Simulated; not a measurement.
# Rh9B3Gd3, PBE: a self-consistent calculation at fixed positions

Program: an electronic-structure code (development build), plane waves with its own PAW datasets. The cell is a slab in vacuum. It was generated, and needn't be a real material.

## Input

Lengths are in Å, energies in eV and positions fractional. Keys for the starting density, mixing and convergence are left out.

```yaml
crystal:
  lattice:
    - [4.118311, 0.0, 0.0]
    - [-0.112904, 4.112255, 0.0]
    - [0.0, 0.0, 19.966014]
  atoms:
    - { symbol: Rh, position: [0.531776, 0.998368, 0.150015] }
    - { symbol: Rh, position: [0.54762, 0.985113, 0.354011] }
    - { symbol: Rh, position: [0.56066, 0.033403, 0.564232] }
    - { symbol: Rh, position: [0.519163, 0.529241, 0.045973] }
    - { symbol: Rh, position: [0.448704, 0.494906, 0.246566] }
    - { symbol: Rh, position: [0.495952, 0.491677, 0.446172] }
    - { symbol: Rh, position: [0.027845, 0.483596, 0.153242] }
    - { symbol: Rh, position: [0.029412, 0.528158, 0.345526] }
    - { symbol: Rh, position: [0.061756, 0.463665, 0.5465] }
    - { symbol: B, position: [0.491534, 0.47758, 0.147216] }
    - { symbol: B, position: [0.571965, 0.52629, 0.348079] }
    - { symbol: B, position: [0.551483, 0.499352, 0.554122] }
    - { symbol: Gd, position: [0.012279, 0.960621, 0.055874] }
    - { symbol: Gd, position: [0.009488, 0.011653, 0.238857] }
    - { symbol: Gd, position: [0.073492, 0.010051, 0.45495] }
kpoints:
  mp_grid: { grid: [5, 5, 1], shift: [0.5, 0.0, 0.0] }
magnetization:
  spin_polarized: false
scf:
  occupations: { method: fermi_dirac }
  lower_state_search: "off"
hamiltonian:
  pseudopotentials: { kind: paw }
  xc: pbe
basis:
  ecutwfc: 420
```

## Result

- Free energy: -86072.1721 eV per cell, -5738.1448 eV per atom (its zero depends on the PAW datasets)
- Energy extrapolated to zero smearing: -86070.8356 eV per cell
- Valence electrons: 216
- k-points at the start of the run: 13
- Spin: not polarised

Electrons near each atom are the smooth valence density's integral over a sphere (radii in Å: Rh 1.40, B 1.15, Gd 1.40). The spheres may overlap, only waves up to 11 Å⁻¹ are summed, and the values aren't ionic charges.

| Atom | Electrons |
|---|---|
| Rh 1 | 16.76 |
| Rh 2 | 16.63 |
| Rh 3 | 16.37 |
| Rh 4 | 16.37 |
| Rh 5 | 16.76 |
| Rh 6 | 16.65 |
| Rh 7 | 16.85 |
| Rh 8 | 16.65 |
| Rh 9 | 16.51 |
| B 10 | 3.79 |
| B 11 | 3.88 |
| B 12 | 3.31 |
| Gd 13 | 16.07 |
| Gd 14 | 16.25 |
| Gd 15 | 16.16 |

Long-wave Fourier components of the smooth valence density, as its integral over the cell times exp(-iG·r), in electrons:

| h k l | d, Å | Re | Im |
|---|---|---|---|
| 0 0 1 | 19.966 | -33.0 | -103 |
| 0 0 2 | 9.983 | 24.9 | -26.0 |
| 0 0 3 | 6.655 | -22.0 | -10.8 |
| 0 0 4 | 4.992 | 1.93 | -24.0 |
| 1 0 0 | 4.117 | -5.95 | -7.54 |
| 0 1 0 | 4.112 | -5.93 | -0.64 |
| 1 0 1 | 4.032 | -2.60 | 4.60 |
| 1 0 -1 | 4.032 | 7.98 | 4.79 |
| 0 1 1 | 4.028 | 5.53 | 13.1 |
| 0 1 -1 | 4.028 | -2.08 | 4.70 |
| 0 0 5 | 3.993 | 9.69 | 5.46 |
| 1 0 2 | 3.806 | -0.13 | -1.37 |
| 1 0 -2 | 3.806 | -4.58 | 0.65 |
| 0 1 2 | 3.802 | -4.99 | -4.58 |

This state isn't known to be the ground state.
